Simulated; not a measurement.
# NiAg2O2, a composed functional: a self-consistent calculation at fixed positions

Program: an electronic-structure code (development build), plane waves with its own PAW datasets. The cell is disordered. It was generated, and needn't be a real material.

## Input

Lengths are in Å, energies in eV and positions fractional. Keys for the starting density, mixing and convergence are left out.

```yaml
crystal:
  lattice:
    - [4.372013, 0.60031, -0.145073]
    - [-0.277058, 4.336638, 0.298424]
    - [-0.233151, 0.297849, 3.224348]
  atoms:
    - { symbol: Ni, position: [0.87555, 0.474283, 0.534213] }
    - { symbol: Ag, position: [0.612971, 0.130811, 0.083081] }
    - { symbol: Ag, position: [0.36471, 0.725942, 0.649768] }
    - { symbol: O, position: [0.895579, 0.920778, 0.665348] }
    - { symbol: O, position: [0.288754, 0.238797, 0.516939] }
kpoints:
  mp_grid: { grid: [4, 4, 6], shift: [0.5, 0.5, 0.0] }
magnetization:
  spin_polarized: false
scf:
  occupations: { method: cold, width: 0.0209 }
  lower_state_search: "off"
hamiltonian:
  pseudopotentials: { kind: paw }
  xc: { exchange: { rpw86: 0.35, slater: 0.65 }, correlation: lyp }
basis:
  ecutwfc: 420
```

## Result

- Free energy: -21860.5791 eV per cell, -4372.1158 eV per atom (its zero depends on the PAW datasets)
- Energy extrapolated to zero smearing: -21860.5791 eV per cell
- Valence electrons: 68
- k-points at the start of the run: 48
- Spin: not polarised

Electrons near each atom are the smooth valence density's integral over a sphere (radii in Å: Ni 1.38, Ag 1.40, O 0.95). The spheres may overlap, only waves up to 11 Å⁻¹ are summed, and the values aren't ionic charges.

| Atom | Electrons |
|---|---|
| Ni 1 | 17.64 |
| Ag 2 | 18.37 |
| Ag 3 | 18.26 |
| O 4 | 5.52 |
| O 5 | 5.54 |

Long-wave Fourier components of the smooth valence density, as the integral over the cell of the density times exp(-iG·r), in electrons:

| h k l | d, Å | Re | Im |
|---|---|---|---|
| 1 0 0 | 4.380 | -7.96 | 7.55 |
| 0 1 0 | 4.281 | -2.30 | -1.25 |
| 1 1 0 | 3.203 | -0.24 | -0.39 |
| 0 0 1 | 3.185 | -16.7 | 11.4 |
| 1 -1 0 | 2.937 | -22.7 | -0.38 |
| 0 1 1 | 2.795 | 3.86 | -14.4 |
| 1 0 -1 | 2.714 | -19.8 | 2.72 |
| 1 0 1 | 2.457 | -5.38 | 7.46 |
| 1 -1 -1 | 2.395 | 5.11 | 0.81 |
| 0 1 -1 | 2.368 | 29.2 | -3.43 |
| 1 1 1 | 2.320 | 12.7 | 25.3 |
| 1 1 -1 | 2.202 | -4.06 | 12.0 |
| 2 0 0 | 2.190 | -1.79 | 16.0 |
| 0 2 0 | 2.140 | -0.28 | -6.00 |

This state isn't known to be the ground state. Spin polarisation was switched off, and a magnetic state may lie much lower.
